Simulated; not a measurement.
# YCs3Cl6, HSE06: a self-consistent calculation at fixed positions

Program: an electronic-structure code (development build), plane waves with its own PAW datasets. The cell is a known structure type with other elements put in, at an estimated volume. It was generated, and needn't be a real material.

## Input

Lengths are in Å, energies in eV and positions fractional. Keys for the starting density, mixing and convergence are left out.

```yaml
crystal:
  lattice:
    - [0.0, 7.680879, 0.0]
    - [7.680879, 0.0, 0.0]
    - [3.84044, 3.84044, -5.451306]
  atoms:
    - { symbol: "Y", position: [0.0, 0.0, 0.0] }
    - { symbol: Cs, position: [0.5, 0.5, 0.0] }
    - { symbol: Cl, position: [0.0, 0.29, 0.0] }
    - { symbol: Cl, position: [0.29, 0.0, 0.0] }
    - { symbol: Cl, position: [0.0, 0.71, 0.0] }
    - { symbol: Cl, position: [0.71, 0.0, 0.0] }
    - { symbol: Cl, position: [0.21, 0.21, 0.58] }
    - { symbol: Cl, position: [0.79, 0.79, 0.42] }
    - { symbol: Cs, position: [0.75, 0.25, 0.5] }
    - { symbol: Cs, position: [0.25, 0.75, 0.5] }
kpoints:
  mp_grid: { grid: [2, 2, 2], shift: [0, 0, 0] }
magnetization:
  spin_polarized: false
scf:
  occupations: { method: fermi_dirac }
hamiltonian:
  pseudopotentials: { kind: paw }
  xc: hse06
basis:
  ecutwfc: 420
```

## Result

The hybrid ran on the mesh above. Its free energy and density were then corrected to a 3×3×4 mesh, by adding the change that a PBE run showed between the two meshes.

- Free energy: -27374.6294 eV per cell, -2737.4629 eV per atom (its zero depends on the PAW datasets)
- Valence electrons: 80
- k-points at the start of the run: 4
- Spin: not polarised

Electrons near each atom are the smooth valence density's integral over a sphere (radii in Å: Y 1.40, Cs 1.40, Cl 1.28). The spheres may overlap, only waves up to 11 Å⁻¹ are summed, and the values aren't ionic charges.

| Atom | Electrons |
|---|---|
| Y 1 | 10.12 |
| Cs 2 | 6.69 |
| Cl 3 | 6.47 |
| Cl 4 | 6.47 |
| Cl 5 | 6.47 |
| Cl 6 | 6.47 |
| Cl 7 | 6.41 |
| Cl 8 | 6.41 |
| Cs 9 | 6.72 |
| Cs 10 | 6.72 |

Long-wave Fourier components of the smooth valence density, as its integral over the cell times exp(-iG·r), in electrons:

| h k l | d, Å | Re | Im |
|---|---|---|---|
| 0 1 0 | 6.279 | 14.5 | 0.00 |
| 0 1 1 | 6.279 | 14.5 | 0.00 |
| 1 0 0 | 6.279 | 14.5 | 0.00 |
| 1 0 1 | 6.279 | 14.5 | 0.00 |
| 0 0 1 | 5.451 | 15.3 | 0.00 |
| 1 1 1 | 5.431 | 7.96 | 0.00 |
| 1 -1 0 | 5.431 | 7.96 | 0.00 |
| 1 1 0 | 3.848 | 7.10 | 0.00 |
| 1 -1 -1 | 3.848 | 7.10 | 0.00 |
| 1 1 2 | 3.848 | 7.10 | 0.00 |
| 1 -1 1 | 3.848 | 7.10 | 0.00 |
| 0 2 1 | 3.840 | 30.9 | 0.00 |
| 2 0 1 | 3.840 | 30.9 | 0.00 |
| 1 0 -1 | 3.285 | 2.89 | 0.00 |

This state isn't known to be the ground state.
